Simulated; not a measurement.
# PtBi2, r2SCAN: a self-consistent calculation at fixed positions

Program: an electronic-structure code (development build), plane waves with its own PAW datasets. The cell is a known structure type with other elements put in, then strained and with its atoms displaced. It was generated, and needn't be a real material.

## Input

Lengths are in Å, energies in eV and positions fractional. Keys for the starting density, mixing and convergence are left out.

```yaml
crystal:
  lattice:
    - [0.000575, 3.361953, 3.362586]
    - [3.362788, 0.000325, 3.362836]
    - [3.362781, 3.362196, 0.000332]
  atoms:
    - { symbol: Pt, position: [0.053302, 0.002204, 0.931825] }
    - { symbol: Bi, position: [0.301127, 0.308533, 0.219762] }
    - { symbol: Bi, position: [0.712395, 0.771234, 0.712111] }
kpoints:
  mp_grid: { grid: [5, 5, 5], shift: [0.0, 0.0, 0.0] }
magnetization:
  spin_polarized: false
scf:
  occupations: { method: fermi_dirac, width: 0.015 }
  lower_state_search: "off"
hamiltonian:
  pseudopotentials: { kind: paw }
  xc: r2scan
basis:
  ecutwfc: 500
```

## Result

- Free energy: -37358.5550 eV per cell, -12452.8517 eV per atom (its zero depends on the PAW datasets)
- Energy extrapolated to zero smearing: -37358.5546 eV per cell
- Valence electrons: 48
- k-points at the start of the run: 63
- Spin: not polarised

Electrons near each atom are the smooth valence density's integral over a sphere (radii in Å: Pt 1.40, Bi 1.40). The spheres may overlap, only waves up to 11 Å⁻¹ are summed, and the values aren't ionic charges.

| Atom | Electrons |
|---|---|
| Pt 1 | 17.14 |
| Bi 2 | 12.93 |
| Bi 3 | 12.95 |

Long-wave Fourier components of the smooth valence density, as the integral over the cell of the density times exp(-iG·r), in electrons:

| h k l | d, Å | Re | Im |
|---|---|---|---|
| 1 1 1 | 3.883 | 21.2 | 0.42 |
| 0 1 0 | 3.882 | 11.0 | 0.39 |
| 0 0 1 | 3.882 | 11.6 | 5.41 |
| 1 0 0 | 3.882 | 7.12 | -4.15 |
| 1 1 0 | 3.362 | -4.32 | 0.60 |
| 0 1 1 | 3.362 | -6.49 | 5.47 |
| 1 0 1 | 3.362 | -4.64 | -1.76 |
| 1 2 1 | 2.378 | 17.9 | -2.69 |
| 1 1 2 | 2.378 | 17.8 | 5.51 |
| 2 1 1 | 2.377 | 17.0 | -3.23 |
| 1 0 -1 | 2.377 | 16.9 | -8.71 |
| 0 1 -1 | 2.377 | 18.0 | -8.79 |
| 1 -1 0 | 2.377 | 19.2 | -0.34 |
| 1 2 2 | 2.028 | 0.88 | 3.68 |

This state isn't known to be the ground state.
